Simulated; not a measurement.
# NdB2Ru3, PBE: a self-consistent calculation at fixed positions

Program: an electronic-structure code (development build), plane waves with its own PAW datasets. The cell is strained, with displaced atoms. It was generated, and needn't be a real material.

## Input

Lengths are in Å, energies in eV and positions fractional. Keys for the starting density, mixing and convergence are left out.

```yaml
crystal:
  lattice:
    - [5.788544, -0.083677, -0.02699]
    - [-2.966739, 4.815976, -0.016395]
    - [-0.014669, -0.018759, 3.074503]
  atoms:
    - { symbol: Nd, position: [0.01603, 0.986544, 0.028748] }
    - { symbol: B, position: [0.335394, 0.666418, 0.006094] }
    - { symbol: B, position: [0.655785, 0.311539, 0.020392] }
    - { symbol: Ru, position: [0.499493, 0.009993, 0.554884] }
    - { symbol: Ru, position: [0.48448, 0.494487, 0.513912] }
    - { symbol: Ru, position: [0.006958, 0.475671, 0.547449] }
kpoints:
  mp_grid: { grid: [4, 4, 6], shift: [0.5, 0.0, 0.0] }
magnetization:
  spin_polarized: false
scf:
  occupations: { method: fermi_dirac }
  lower_state_search: "off"
hamiltonian:
  pseudopotentials: { kind: paw }
  xc: pbe
basis:
  ecutwfc: 420
```

## Result

- Free energy: -25279.7908 eV per cell, -4213.2985 eV per atom (its zero depends on the PAW datasets)
- Energy extrapolated to zero smearing: -25279.5418 eV per cell
- Valence electrons: 68
- k-points at the start of the run: 48
- Spin: not polarised

Electrons near each atom are the smooth valence density's integral over a sphere (radii in Å: Nd 1.40, B 1.15, Ru 1.40). The spheres may overlap, only waves up to 11 Å⁻¹ are summed, and the values aren't ionic charges.

| Atom | Electrons |
|---|---|
| Nd 1 | 11.62 |
| B 2 | 3.04 |
| B 3 | 3.03 |
| Ru 4 | 15.49 |
| Ru 5 | 15.28 |
| Ru 6 | 15.32 |

Long-wave Fourier components of the smooth valence density, as its integral over the cell times exp(-iG·r), in electrons:

| h k l | d, Å | Re | Im |
|---|---|---|---|
| 1 -1 0 | 5.015 | -5.17 | 0.73 |
| 1 0 0 | 4.884 | -5.30 | -3.00 |
| 0 1 0 | 4.772 | -4.76 | -2.54 |
| 0 0 1 | 3.074 | -19.0 | 5.70 |
| 2 -1 0 | 2.893 | -0.59 | -0.43 |
| 1 -2 0 | 2.824 | -1.49 | -6.44 |
| 1 1 0 | 2.754 | -0.93 | 0.89 |
| 1 -1 -1 | 2.623 | 12.1 | 2.93 |
| 1 0 -1 | 2.619 | 12.1 | 2.61 |
| 1 -1 1 | 2.619 | 10.9 | -7.92 |
| 0 1 -1 | 2.599 | 12.0 | 3.59 |
| 1 0 1 | 2.585 | 12.3 | -1.32 |
| 0 1 1 | 2.570 | 13.0 | 1.16 |
| 2 -2 0 | 2.507 | 26.9 | -2.67 |

This state isn't known to be the ground state.
